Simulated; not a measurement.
# Sn2Mg3Ir, r2SCAN: a self-consistent calculation at fixed positions

Program: an electronic-structure code (development build), plane waves with its own PAW datasets. The cell is a crystal's, with a point defect. It was generated, and needn't be a real material.

## Input

Lengths are in Å, energies in eV and positions fractional. Keys for the starting density, mixing and convergence are left out.

```yaml
crystal:
  lattice:
    - [-3.426759, 6.75801, 3.388825]
    - [3.401564, -0.019053, 3.401735]
    - [3.368497, 3.342867, 0.014014]
  atoms:
    - { symbol: Sn, position: [0.034725, 0.961395, 0.007067] }
    - { symbol: Sn, position: [0.511471, 0.563436, 0.925327] }
    - { symbol: Mg, position: [0.124957, 0.388944, 0.317476] }
    - { symbol: Mg, position: [0.628769, 0.824084, 0.329246] }
    - { symbol: Ir, position: [0.418099, 0.187238, 0.717614] }
    - { symbol: Mg, position: [0.879213, 0.640738, 0.79901] }
kpoints:
  mp_grid: { grid: [3, 5, 5], shift: [0.0, 0.0, 0.5] }
magnetization:
  spin_polarized: false
scf:
  occupations: { method: fermi_dirac, width: 0.0167 }
  lower_state_search: "off"
hamiltonian:
  pseudopotentials: { kind: paw }
  xc: r2scan
basis:
  ecutwfc: 500
```

## Result

- Free energy: -29803.3488 eV per cell, -4967.2248 eV per atom (its zero depends on the PAW datasets)
- Energy extrapolated to zero smearing: -29803.3472 eV per cell
- Valence electrons: 75
- k-points at the start of the run: 38
- Spin: not polarised

Electrons near each atom are the smooth valence density's integral over a sphere (radii in Å: Sn 1.40, Mg 1.40, Ir 1.40). The spheres may overlap, only waves up to 11 Å⁻¹ are summed, and the values aren't ionic charges.

| Atom | Electrons |
|---|---|
| Sn 1 | 12.42 |
| Sn 2 | 12.41 |
| Mg 3 | 8.87 |
| Mg 4 | 9.00 |
| Ir 5 | 15.71 |
| Mg 6 | 8.85 |

Long-wave Fourier components of the smooth valence density, as its integral over the cell times exp(-iG·r), in electrons:

| h k l | d, Å | Re | Im |
|---|---|---|---|
| 1 0 0 | 7.838 | -7.02 | -3.05 |
| 0 1 0 | 4.097 | -2.15 | 2.91 |
| 0 1 1 | 4.079 | 5.39 | 6.62 |
| 1 0 1 | 4.045 | 5.59 | -9.67 |
| 1 -1 0 | 3.929 | 22.4 | -6.22 |
| 2 0 0 | 3.919 | 25.4 | -2.93 |
| 1 1 1 | 3.899 | 16.4 | -3.86 |
| 0 0 1 | 3.878 | 11.5 | 9.60 |
| 1 1 0 | 3.391 | -13.5 | 2.40 |
| 1 -1 -1 | 3.391 | -14.5 | -11.6 |
| 2 0 1 | 3.365 | -13.8 | 11.9 |
| 2 -1 0 | 3.123 | -4.39 | -1.24 |
| 2 1 1 | 3.100 | 2.49 | 0.38 |
| 1 0 -1 | 3.094 | 4.73 | 9.13 |

This state isn't known to be the ground state.
